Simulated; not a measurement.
# TlCl5, a composed functional: a self-consistent calculation at fixed positions

Program: an electronic-structure code (development build), plane waves with its own PAW datasets. The cell is a known structure type with other elements put in, then strained and with its atoms displaced. It was generated, and needn't be a real material.

## Input

Lengths are in Å, energies in eV and positions fractional. Keys for the starting density, mixing and convergence are left out.

```yaml
crystal:
  lattice:
    - [0.000675, 0.005393, 5.186764]
    - [3.954907, -3.95404, 2.589785]
    - [3.954733, 3.954541, -2.588756]
  atoms:
    - { symbol: Tl, position: [0.974454, 0.018247, 0.976835] }
    - { symbol: Cl, position: [0.51334, 0.969787, 0.98768] }
    - { symbol: Cl, position: [0.070658, 0.182923, 0.393694] }
    - { symbol: Cl, position: [0.270421, 0.619667, 0.202008] }
    - { symbol: Cl, position: [0.924694, 0.7931, 0.63443] }
    - { symbol: Cl, position: [0.691876, 0.355517, 0.825945] }
kpoints:
  mp_grid: { grid: [3, 2, 2], shift: [0, 0, 0] }
magnetization:
  spin_polarized: false
scf:
  occupations: { method: fermi_dirac }
hamiltonian:
  pseudopotentials: { kind: paw }
  xc: { preset: r2scan0, exx: 0.158 }
basis:
  ecutwfc: 500
```

## Result

The hybrid ran on the mesh above. Its free energy and density were then corrected to a 4×3×3 mesh, by adding the change that an r2SCAN run showed between the two meshes.

- Free energy: -16872.8115 eV per cell, -2812.1353 eV per atom (its zero depends on the PAW datasets)
- Valence electrons: 48
- k-points at the start of the run: 8
- Spin: not polarised

Electrons near each atom are the smooth valence density's integral over a sphere (radii in Å: Tl 1.40, Cl 1.28). The spheres may overlap, only waves up to 11 Å⁻¹ are summed, and the values aren't ionic charges.

| Atom | Electrons |
|---|---|
| Tl 1 | 11.65 |
| Cl 2 | 6.21 |
| Cl 3 | 6.04 |
| Cl 4 | 6.01 |
| Cl 5 | 6.16 |
| Cl 6 | 6.36 |

Long-wave Fourier components of the smooth valence density, as its integral over the cell times exp(-iG·r), in electrons:

| h k l | d, Å | Re | Im |
|---|---|---|---|
| 0 0 1 | 5.595 | 12.0 | 2.27 |
| 0 1 0 | 5.594 | 12.1 | -0.38 |
| 1 0 0 | 4.342 | 10.5 | 1.77 |
| 1 1 0 | 4.338 | 11.5 | 1.50 |
| 1 0 -1 | 4.337 | 8.49 | 2.23 |
| 1 1 -1 | 4.334 | 10.5 | 0.03 |
| 0 1 -1 | 3.957 | 7.85 | -2.57 |
| 0 1 1 | 3.955 | 8.59 | 1.56 |
| 1 0 1 | 2.926 | -9.85 | 2.34 |
| 1 -1 0 | 2.925 | 3.99 | 2.23 |
| 1 1 1 | 2.924 | 4.08 | 1.23 |
| 1 -1 -1 | 2.923 | -9.66 | 1.04 |
| 1 2 0 | 2.922 | -8.87 | -4.16 |
| 1 0 -2 | 2.921 | 5.94 | 0.97 |

This state isn't known to be the ground state.
